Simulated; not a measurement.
# La2Cu2Si2, a composed functional +U: a self-consistent calculation at fixed positions

Program: an electronic-structure code (development build), plane waves with its own PAW datasets. The cell is a slab in vacuum. It was generated, and needn't be a real material.

## Input

Lengths are in Å, energies in eV and positions fractional. Keys for the starting density, mixing and convergence are left out.

```yaml
crystal:
  lattice:
    - [4.381095, 0.0, 0.0]
    - [-2.357119, 3.849875, 0.0]
    - [0.0, 0.0, 23.31609184]
  atoms:
    - { symbol: La, position: [0.975058, 0.996926, 0.44880441] }
    - { symbol: La, position: [0.943908, 0.950492, 0.63544491] }
    - { symbol: Cu, position: [0.306145, 0.677274, 0.55078492] }
    - { symbol: Cu, position: [0.693198, 0.347598, 0.36455509] }
    - { symbol: Si, position: [0.292796, 0.681932, 0.3706058] }
    - { symbol: Si, position: [0.573142, 0.245049, 0.55600814] }
kpoints:
  mp_grid: { grid: [5, 5, 1], shift: [0.0, 0.5, 0.0] }
magnetization:
  spin_polarized: false
scf:
  occupations: { method: fermi_dirac }
  lower_state_search: "off"
hamiltonian:
  pseudopotentials: { kind: paw }
  xc: { exchange: r2scan, correlation: pbe }
  hubbard:
    projectors: all-electron-ortho-atomic
    sites: [{ species: Cu, l: d, u_eff: 4.21 }]
efield:
  axis: 3
  dipole_correction: true
basis:
  ecutwfc: 500
```

## Result

- Free energy: -27066.1556 eV per cell, -4511.0259 eV per atom (its zero depends on the PAW datasets)
- Energy extrapolated to zero smearing: -27066.0550 eV per cell
- Valence electrons: 68
- k-points at the start of the run: 13
- Spin: not polarised

Electrons near each atom are the smooth valence density's integral over a sphere (radii in Å: La 1.40, Cu 1.40, Si 1.40). The spheres may overlap, only waves up to 11 Å⁻¹ are summed, and the values aren't ionic charges.

| Atom | Electrons |
|---|---|
| La 1 | 8.10 |
| La 2 | 8.13 |
| Cu 3 | 18.60 |
| Cu 4 | 18.49 |
| Si 5 | 3.19 |
| Si 6 | 3.34 |

Eigenvalues of the Hubbard occupation matrices (for one spin):

- Cu 3 3d: 0.97 0.97 0.98 0.98 0.99
- Cu 4 3d: 0.96 0.97 0.98 0.99 0.99

Long-wave Fourier components of the smooth valence density, as its integral over the cell times exp(-iG·r), in electrons:

| h k l | d, Å | Re | Im |
|---|---|---|---|
| 0 0 1 | 23.316 | -54.1 | -5.13 |
| 0 0 2 | 11.658 | 22.0 | 4.72 |
| 0 0 3 | 7.772 | 7.85 | 3.23 |
| 0 0 4 | 5.829 | -19.9 | -15.0 |
| 0 0 5 | 4.663 | 13.5 | 23.4 |
| 0 0 6 | 3.886 | -0.17 | -22.8 |
| 1 -1 0 | 3.878 | -11.4 | -1.09 |
| 0 1 0 | 3.850 | -6.10 | 2.89 |
| 1 -1 1 | 3.825 | -2.55 | 3.92 |
| 1 -1 -1 | 3.825 | 21.5 | -8.81 |
| 0 1 1 | 3.798 | -9.12 | 1.72 |
| 0 1 -1 | 3.798 | 18.1 | -13.0 |
| 1 0 0 | 3.736 | -2.76 | 1.71 |
| 1 0 1 | 3.689 | 15.6 | 6.92 |

This state isn't known to be the ground state.
